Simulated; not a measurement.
# Pd4Al2Cd8, BLYP +U: a self-consistent calculation at fixed positions

Program: an electronic-structure code (development build), plane waves with its own PAW datasets. The cell is a known structure type with other elements put in, then strained and with its atoms displaced. It was generated, and needn't be a real material.

## Input

Lengths are in Å, energies in eV and positions fractional. Keys for the starting density, mixing and convergence are left out.

```yaml
crystal:
  lattice:
    - [7.912079, 0.102659, -0.054216]
    - [0.102659, 7.882644, 0.029919]
    - [-0.028898, 0.015948, 4.277042]
  atoms:
    - { symbol: Pd, position: [0.283507, 0.286258, 0.99223] }
    - { symbol: Pd, position: [0.239577, 0.774711, 0.491827] }
    - { symbol: Pd, position: [0.730194, 0.738461, 0.980446] }
    - { symbol: Pd, position: [0.771525, 0.219977, 0.50545] }
    - { symbol: Al, position: [0.007794, 0.989209, 0.0141] }
    - { symbol: Al, position: [0.509553, 0.521415, 0.506359] }
    - { symbol: Cd, position: [0.851282, 0.421902, 0.991086] }
    - { symbol: Cd, position: [0.09372, 0.342894, 0.504603] }
    - { symbol: Cd, position: [0.163919, 0.579288, 0.012456] }
    - { symbol: Cd, position: [0.906838, 0.667571, 0.470487] }
    - { symbol: Cd, position: [0.344292, 0.095001, 0.472166] }
    - { symbol: Cd, position: [0.601341, 0.156478, 0.003932] }
    - { symbol: Cd, position: [0.649508, 0.904804, 0.509196] }
    - { symbol: Cd, position: [0.403738, 0.858468, 0.005929] }
kpoints:
  mp_grid: { grid: [3, 3, 4], shift: [0.5, 0.5, 0.5] }
magnetization:
  spin_polarized: false
scf:
  occupations: { method: gaussian, width: 0.1013 }
  lower_state_search: "off"
hamiltonian:
  pseudopotentials: { kind: paw }
  xc: blyp
  hubbard: { projectors: atomic, sites: [{ species: Pd, l: d, u_eff: 2.18 }] }
basis:
  ecutwfc: 420
```

## Result

- Free energy: -95188.6032 eV per cell, -6799.1859 eV per atom (its zero depends on the PAW datasets)
- Energy extrapolated to zero smearing: -95188.5854 eV per cell
- Valence electrons: 238
- k-points at the start of the run: 18
- Spin: not polarised

Electrons near each atom are the smooth valence density's integral over a sphere (radii in Å: Pd 1.40, Al 1.40, Cd 1.40). The spheres may overlap, only waves up to 11 Å⁻¹ are summed, and the values aren't ionic charges.

| Atom | Electrons |
|---|---|
| Pd 1 | 17.55 |
| Pd 2 | 17.49 |
| Pd 3 | 17.58 |
| Pd 4 | 17.46 |
| Al 5 | 1.65 |
| Al 6 | 1.66 |
| Cd 7 | 18.93 |
| Cd 8 | 18.97 |
| Cd 9 | 19.01 |
| Cd 10 | 18.98 |
| Cd 11 | 19.00 |
| Cd 12 | 18.98 |
| Cd 13 | 19.06 |
| Cd 14 | 19.01 |

Eigenvalues of the Hubbard occupation matrices (for one spin):

- Pd 1 4d: 0.97 0.98 0.98 0.98 0.99
- Pd 2 4d: 0.97 0.98 0.98 0.98 0.99
- Pd 3 4d: 0.97 0.98 0.98 0.99 0.99
- Pd 4 4d: 0.97 0.98 0.98 0.98 0.99

Long-wave Fourier components of the smooth valence density, as its integral over the cell times exp(-iG·r), in electrons:

| h k l | d, Å | Re | Im |
|---|---|---|---|
| 1 0 0 | 7.910 | -2.26 | -0.83 |
| 0 1 0 | 7.880 | 1.34 | 0.69 |
| 1 1 0 | 5.657 | -63.3 | 3.38 |
| 1 -1 0 | 5.511 | -58.6 | 2.94 |
| 0 0 1 | 4.277 | 0.36 | -3.59 |
| 2 0 0 | 3.955 | -51.8 | 4.31 |
| 0 2 0 | 3.940 | -45.1 | 4.79 |
| 1 0 -1 | 3.784 | -15.9 | 0.86 |
| 0 1 1 | 3.771 | -22.7 | -2.12 |
| 0 1 -1 | 3.747 | -26.8 | -0.09 |
| 1 0 1 | 3.740 | -26.1 | -0.75 |
| 2 1 0 | 3.572 | -3.09 | -1.45 |
| 1 2 0 | 3.564 | 4.64 | -4.81 |
| 2 -1 0 | 3.498 | 4.27 | 0.99 |

This state isn't known to be the ground state.
